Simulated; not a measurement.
# Bi2Cl4Cu2S2, r2SCAN: a self-consistent calculation at fixed positions

Program: an electronic-structure code (development build), plane waves with its own PAW datasets. The cell is strained, with displaced atoms. It was generated, and needn't be a real material.

## Input

Lengths are in Å, energies in eV and positions fractional. Keys for the starting density, mixing and convergence are left out.

```yaml
crystal:
  lattice:
    - [4.159233, 0.092813, -0.022456]
    - [1.93012, -6.295463, 0.06021]
    - [0.048641, 0.096067, -8.681115]
  atoms:
    - { symbol: Bi, position: [0.311208, 0.392739, 0.749359] }
    - { symbol: Bi, position: [0.696065, 0.59277, 0.252294] }
    - { symbol: Cl, position: [0.364403, 0.293904, 0.442017] }
    - { symbol: Cl, position: [0.641301, 0.706813, 0.935928] }
    - { symbol: Cl, position: [0.632548, 0.707874, 0.55053] }
    - { symbol: Cl, position: [0.362005, 0.291795, 0.058026] }
    - { symbol: Cu, position: [0.003232, 0.003654, 0.5038] }
    - { symbol: Cu, position: [0.015015, 0.992043, 0.001582] }
    - { symbol: S, position: [0.921741, 0.138903, 0.747432] }
    - { symbol: S, position: [0.086843, 0.876292, 0.25376] }
kpoints:
  mp_grid: { grid: [5, 3, 2], shift: [0.5, 0.5, 0.5] }
magnetization:
  spin_polarized: false
scf:
  occupations: { method: fermi_dirac }
  lower_state_search: "off"
hamiltonian:
  pseudopotentials: { kind: paw }
  xc: r2scan
basis:
  ecutwfc: 500
```

## Result

- Free energy: -44237.3432 eV per cell, -4423.7343 eV per atom (its zero depends on the PAW datasets)
- Energy extrapolated to zero smearing: -44237.3398 eV per cell
- Valence electrons: 108
- k-points at the start of the run: 15
- Spin: not polarised

Electrons near each atom are the smooth valence density's integral over a sphere (radii in Å: Bi 1.40, Cl 1.28, Cu 1.40, S 1.32). The spheres may overlap, only waves up to 11 Å⁻¹ are summed, and the values aren't ionic charges.

| Atom | Electrons |
|---|---|
| Bi 1 | 12.59 |
| Bi 2 | 12.52 |
| Cl 3 | 6.21 |
| Cl 4 | 6.19 |
| Cl 5 | 6.21 |
| Cl 6 | 6.20 |
| Cu 7 | 18.40 |
| Cu 8 | 18.26 |
| S 9 | 5.41 |
| S 10 | 5.34 |

Long-wave Fourier components of the smooth valence density, as its integral over the cell times exp(-iG·r), in electrons:

| h k l | d, Å | Re | Im |
|---|---|---|---|
| 0 0 1 | 8.679 | -0.65 | 0.19 |
| 0 1 0 | 6.336 | 15.6 | -0.73 |
| 0 1 -1 | 5.172 | -12.5 | 0.46 |
| 0 1 1 | 5.065 | 12.5 | 1.50 |
| 0 0 2 | 4.340 | 19.2 | -0.20 |
| 1 0 0 | 4.003 | 19.4 | -1.86 |
| 1 1 0 | 3.896 | 23.5 | -2.04 |
| 1 0 1 | 3.659 | 9.37 | -1.26 |
| 0 1 -2 | 3.618 | 39.1 | 2.74 |
| 1 0 -1 | 3.612 | -8.96 | -1.18 |
| 1 1 1 | 3.558 | -10.8 | -0.08 |
| 1 1 -1 | 3.551 | 10.2 | 0.53 |
| 0 1 2 | 3.544 | 36.9 | -0.06 |
| 0 2 0 | 3.168 | 21.4 | 1.34 |

This state isn't known to be the ground state.
